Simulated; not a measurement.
# Pd4Eu4In4, PBE: a self-consistent calculation at fixed positions

Program: an electronic-structure code (development build), plane waves with its own PAW datasets. The cell is a crystal's, with a point defect. It was generated, and needn't be a real material.

## Input

Lengths are in Å, energies in eV and positions fractional. Keys for the starting density, mixing and convergence are left out.

```yaml
crystal:
  lattice:
    - [7.500859, -0.160924, 0.259614]
    - [-0.096115, 4.347842, -0.136456]
    - [0.29626, -0.260716, 8.433967]
  atoms:
    - { symbol: Pd, position: [0.153614, 0.256338, 0.077004] }
    - { symbol: Pd, position: [0.345163, 0.800919, 0.569059] }
    - { symbol: Eu, position: [0.630937, 0.25859, 0.433101] }
    - { symbol: Pd, position: [0.816791, 0.745149, 0.927811] }
    - { symbol: In, position: [0.272917, 0.315498, 0.396152] }
    - { symbol: In, position: [0.260073, 0.761782, 0.85048] }
    - { symbol: In, position: [0.798826, 0.295096, 0.118516] }
    - { symbol: In, position: [0.746066, 0.750305, 0.652141] }
    - { symbol: Pd, position: [0.023242, 0.256218, 0.670568] }
    - { symbol: Eu, position: [0.444783, 0.727477, 0.196043] }
    - { symbol: Eu, position: [0.511981, 0.219251, 0.823627] }
    - { symbol: Eu, position: [0.002174, 0.799021, 0.289751] }
kpoints:
  mp_grid: { grid: [3, 4, 2], shift: [0.0, 0.0, 0.0] }
magnetization:
  spin_polarized: false
scf:
  occupations: { method: fermi_dirac }
  lower_state_search: "off"
hamiltonian:
  pseudopotentials: { kind: paw }
  xc: pbe
basis:
  ecutwfc: 420
```

## Result

- Free energy: -85324.6720 eV per cell, -7110.3893 eV per atom (its zero depends on the PAW datasets)
- Energy extrapolated to zero smearing: -85323.0338 eV per cell
- Valence electrons: 192
- k-points at the start of the run: 14
- Spin: not polarised

Electrons near each atom are the smooth valence density's integral over a sphere (radii in Å: Pd 1.40, Eu 1.40, In 1.40). The spheres may overlap, only waves up to 11 Å⁻¹ are summed, and the values aren't ionic charges.

| Atom | Electrons |
|---|---|
| Pd 1 | 17.27 |
| Pd 2 | 17.42 |
| Eu 3 | 14.98 |
| Pd 4 | 17.32 |
| In 5 | 11.82 |
| In 6 | 11.67 |
| In 7 | 11.73 |
| In 8 | 11.71 |
| Pd 9 | 16.99 |
| Eu 10 | 14.86 |
| Eu 11 | 14.87 |
| Eu 12 | 14.81 |

Long-wave Fourier components of the smooth valence density, as the integral over the cell of the density times exp(-iG·r), in electrons:

| h k l | d, Å | Re | Im |
|---|---|---|---|
| 0 0 1 | 8.407 | 0.26 | 3.51 |
| 1 0 0 | 7.482 | -0.29 | -8.22 |
| 1 0 1 | 5.787 | 6.50 | 4.34 |
| 1 0 -1 | 5.410 | 18.2 | 10.5 |
| 0 1 0 | 4.339 | 0.79 | -0.07 |
| 0 0 2 | 4.204 | -3.97 | -6.57 |
| 0 1 -1 | 3.954 | 1.71 | -4.58 |
| 1 -1 0 | 3.821 | 1.13 | 3.21 |
| 1 0 2 | 3.776 | -8.60 | -13.1 |
| 0 1 1 | 3.765 | -7.49 | 8.11 |
| 2 0 0 | 3.741 | -8.93 | 8.43 |
| 1 1 0 | 3.689 | -2.13 | -8.56 |
| 1 -1 1 | 3.599 | 12.6 | -4.23 |
| 1 0 -2 | 3.563 | 0.16 | 15.5 |

This state isn't known to be the ground state. Spin polarisation was switched off, and a magnetic state may lie much lower.
